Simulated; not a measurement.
# Sn2S2Ni3, r2SCAN +U: a self-consistent calculation at fixed positions

Program: an electronic-structure code (development build), plane waves with its own PAW datasets. The cell is strained, with displaced atoms. It was generated, and needn't be a real material.

## Input

Lengths are in Å, energies in eV and positions fractional. Keys for the starting density, mixing and convergence are left out.

```yaml
crystal:
  lattice:
    - [2.770667, 1.586321, 4.485243]
    - [-2.822941, 1.62137, 4.505142]
    - [0.004216, -3.201278, 4.492892]
  atoms:
    - { symbol: Sn, position: [0.497036, 0.480111, 0.515648] }
    - { symbol: S, position: [0.27508, 0.18222, 0.204579] }
    - { symbol: S, position: [0.781104, 0.776715, 0.812822] }
    - { symbol: Ni, position: [0.477516, 0.515233, 0.028799] }
    - { symbol: Ni, position: [0.006725, 0.47654, 0.477982] }
    - { symbol: Ni, position: [0.509946, 0.023957, 0.454195] }
    - { symbol: Sn, position: [0.967743, 0.016518, 0.013601] }
kpoints:
  mp_grid: { grid: [4, 4, 4], shift: [0.0, 0.0, 0.0] }
magnetization:
  spin_polarized: true
scf:
  occupations: { method: tetrahedron }
hamiltonian:
  pseudopotentials: { kind: paw }
  xc: r2scan
  hubbard:
    projectors: all-electron-ortho-atomic
    sites: [{ species: Ni, l: d, u_eff: 1.69 }]
basis:
  ecutwfc: 500
```

## Result

- Free energy: -31423.9702 eV per cell, -4489.1386 eV per atom (its zero depends on the PAW datasets)
- Valence electrons: 94
- k-points at the start of the run: 36
- Spin: collinear
- Total spin moment of the cell: about 0.0 μB

Electrons near each atom are the smooth valence density's integral over a sphere (radii in Å: Sn 1.40, S 1.32, Ni 1.38). The spheres may overlap, only waves up to 11 Å⁻¹ are summed, and the values aren't ionic charges. The spin moments are the program's own, from other spheres that don't overlap.

| Atom | Electrons | Spin moment, μB |
|---|---|---|
| Sn 1 | 12.12 | 0.00 |
| S 2 | 5.76 | 0.00 |
| S 3 | 5.33 | 0.01 |
| Ni 4 | 17.95 | 0.20 |
| Ni 5 | 17.69 | -0.33 |
| Ni 6 | 18.15 | 0.05 |
| Sn 7 | 12.17 | 0.00 |

Long-wave Fourier components of the smooth valence density, as the integral over the cell of the density times exp(-iG·r), in electrons:

| h k l | d, Å | Re | Im |
|---|---|---|---|
| 0 1 0 | 4.582 | -13.3 | -5.30 |
| 0 0 1 | 4.525 | -12.4 | -9.53 |
| 1 0 0 | 4.520 | -15.6 | 0.03 |
| 1 1 1 | 4.494 | 41.6 | 3.02 |
| 1 0 1 | 3.930 | -2.62 | 4.52 |
| 0 1 1 | 3.925 | -1.49 | 4.36 |
| 1 1 0 | 3.914 | -2.23 | 5.03 |
| 1 -1 0 | 2.797 | 5.72 | 4.55 |
| 0 1 -1 | 2.795 | 7.55 | 7.04 |
| 1 2 1 | 2.779 | 5.77 | -2.38 |
| 1 0 -1 | 2.765 | 5.86 | -3.88 |
| 1 1 2 | 2.758 | 5.45 | -15.1 |
| 2 1 1 | 2.753 | 4.72 | 3.50 |
| 1 -1 1 | 2.389 | 35.2 | 7.13 |

This state isn't known to be the ground state.
